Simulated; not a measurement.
# CuAu5, PBE: a self-consistent calculation at fixed positions

Program: an electronic-structure code (development build), plane waves with its own PAW datasets. The cell is a known structure type with other elements put in, then strained and with its atoms displaced. It was generated, and needn't be a real material.

## Input

Lengths are in Å, energies in eV and positions fractional. Keys for the starting density, mixing and convergence are left out.

```yaml
crystal:
  lattice:
    - [-0.017207, 3.486261, 3.492801]
    - [3.493394, -0.01943, 3.495024]
    - [3.501058, 3.496147, -0.027094]
  atoms:
    - { symbol: Cu, position: [0.003676, 0.019371, 0.993471] }
    - { symbol: Au, position: [0.60823, 0.653617, 0.630339] }
    - { symbol: Au, position: [0.139437, 0.597535, 0.624914] }
    - { symbol: Au, position: [0.654266, 0.670215, 0.067004] }
    - { symbol: Au, position: [0.616261, 0.20433, 0.587004] }
    - { symbol: Au, position: [0.206237, 0.253149, 0.30033] }
kpoints:
  mp_grid: { grid: [5, 5, 5], shift: [0.0, 0.5, 0.0] }
magnetization:
  spin_polarized: false
scf:
  occupations: { method: cold, width: 0.2835 }
  lower_state_search: "off"
hamiltonian:
  pseudopotentials: { kind: paw }
  xc: pbe
basis:
  ecutwfc: 420
```

## Result

- Free energy: -72363.0929 eV per cell, -12060.5155 eV per atom (its zero depends on the PAW datasets)
- Energy extrapolated to zero smearing: -72363.0936 eV per cell
- Valence electrons: 114
- k-points at the start of the run: 63
- Spin: not polarised

Electrons near each atom are the smooth valence density's integral over a sphere (radii in Å: Cu 1.40, Au 1.40). The spheres may overlap, only waves up to 11 Å⁻¹ are summed, and the values aren't ionic charges.

| Atom | Electrons |
|---|---|
| Cu 1 | 18.37 |
| Au 2 | 18.70 |
| Au 3 | 18.89 |
| Au 4 | 18.66 |
| Au 5 | 18.91 |
| Au 6 | 17.99 |

Long-wave Fourier components of the smooth valence density, as its integral over the cell times exp(-iG·r), in electrons:

| h k l | d, Å | Re | Im |
|---|---|---|---|
| 0 0 1 | 4.064 | -7.41 | 9.26 |
| 0 1 0 | 4.052 | -6.96 | 2.54 |
| 1 0 0 | 4.049 | -0.68 | 5.21 |
| 1 1 1 | 4.022 | -4.20 | -6.19 |
| 1 1 0 | 3.507 | 0.20 | -5.45 |
| 0 1 1 | 3.506 | 4.78 | 3.13 |
| 1 0 1 | 3.501 | 5.88 | 1.15 |
| 1 0 -1 | 2.488 | 22.4 | 10.0 |
| 0 1 -1 | 2.488 | 26.5 | 13.3 |
| 1 -1 0 | 2.481 | 23.6 | 5.20 |
| 1 1 2 | 2.474 | 22.4 | -4.39 |
| 1 2 1 | 2.471 | 24.0 | 4.01 |
| 2 1 1 | 2.467 | 21.9 | -3.66 |
| 1 1 -1 | 2.123 | 17.0 | -23.6 |

This state isn't known to be the ground state.
